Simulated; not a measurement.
# Si4Rh4, PBE: a self-consistent calculation at fixed positions

Program: an electronic-structure code (development build), plane waves with its own PAW datasets. The cell is a known structure type with other elements put in, then strained and with its atoms displaced. It was generated, and needn't be a real material.

## Input

Lengths are in Å, energies in eV and positions fractional. Keys for the starting density, mixing and convergence are left out.

```yaml
crystal:
  lattice:
    - [5.505651, -0.015414, -0.127558]
    - [-0.008905, 3.116964, 0.064199]
    - [-0.143968, 0.125418, 6.265847]
  atoms:
    - { symbol: Si, position: [0.181057, 0.288427, 0.59309] }
    - { symbol: Si, position: [0.31014, 0.770189, 0.078575] }
    - { symbol: Si, position: [0.684227, 0.208211, 0.866411] }
    - { symbol: Si, position: [0.807219, 0.679694, 0.460478] }
    - { symbol: Rh, position: [0.015338, 0.243583, 0.171621] }
    - { symbol: Rh, position: [0.502185, 0.759728, 0.668605] }
    - { symbol: Rh, position: [0.48915, 0.21558, 0.267625] }
    - { symbol: Rh, position: [0.011275, 0.738653, 0.797953] }
kpoints:
  mp_grid: { grid: [3, 6, 3], shift: [0.0, 0.5, 0.0] }
magnetization:
  spin_polarized: false
scf:
  occupations: { method: fermi_dirac }
  lower_state_search: "off"
hamiltonian:
  pseudopotentials: { kind: paw }
  xc: pbe
basis:
  ecutwfc: 420
```

## Result

- Free energy: -28158.0096 eV per cell, -3519.7512 eV per atom (its zero depends on the PAW datasets)
- Energy extrapolated to zero smearing: -28157.9615 eV per cell
- Valence electrons: 84
- k-points at the start of the run: 27
- Spin: not polarised

Electrons near each atom are the smooth valence density's integral over a sphere (radii in Å: Si 1.40, Rh 1.40). The spheres may overlap, only waves up to 11 Å⁻¹ are summed, and the values aren't ionic charges.

| Atom | Electrons |
|---|---|
| Si 1 | 4.14 |
| Si 2 | 4.55 |
| Si 3 | 4.16 |
| Si 4 | 3.88 |
| Rh 5 | 16.53 |
| Rh 6 | 17.08 |
| Rh 7 | 16.76 |
| Rh 8 | 17.02 |

Long-wave Fourier components of the smooth valence density, as its integral over the cell times exp(-iG·r), in electrons:

| h k l | d, Å | Re | Im |
|---|---|---|---|
| 0 0 1 | 6.257 | 1.85 | 0.95 |
| 1 0 0 | 5.501 | -0.09 | -3.25 |
| 1 0 -1 | 4.229 | 17.6 | -4.27 |
| 1 0 1 | 4.040 | 13.2 | 1.06 |
| 0 0 2 | 3.128 | -29.9 | -10.5 |
| 0 1 0 | 3.115 | 2.39 | 0.21 |
| 0 1 1 | 2.835 | -35.5 | -8.19 |
| 1 0 -2 | 2.775 | 4.06 | -1.85 |
| 2 0 0 | 2.751 | 37.0 | -2.47 |
| 0 1 -1 | 2.745 | 35.0 | -2.88 |
| 1 -1 0 | 2.716 | -2.30 | 0.12 |
| 1 1 0 | 2.706 | -4.35 | -0.46 |
| 1 0 2 | 2.667 | -0.74 | 4.96 |
| 2 0 -1 | 2.562 | -0.61 | -0.76 |

This state isn't known to be the ground state.
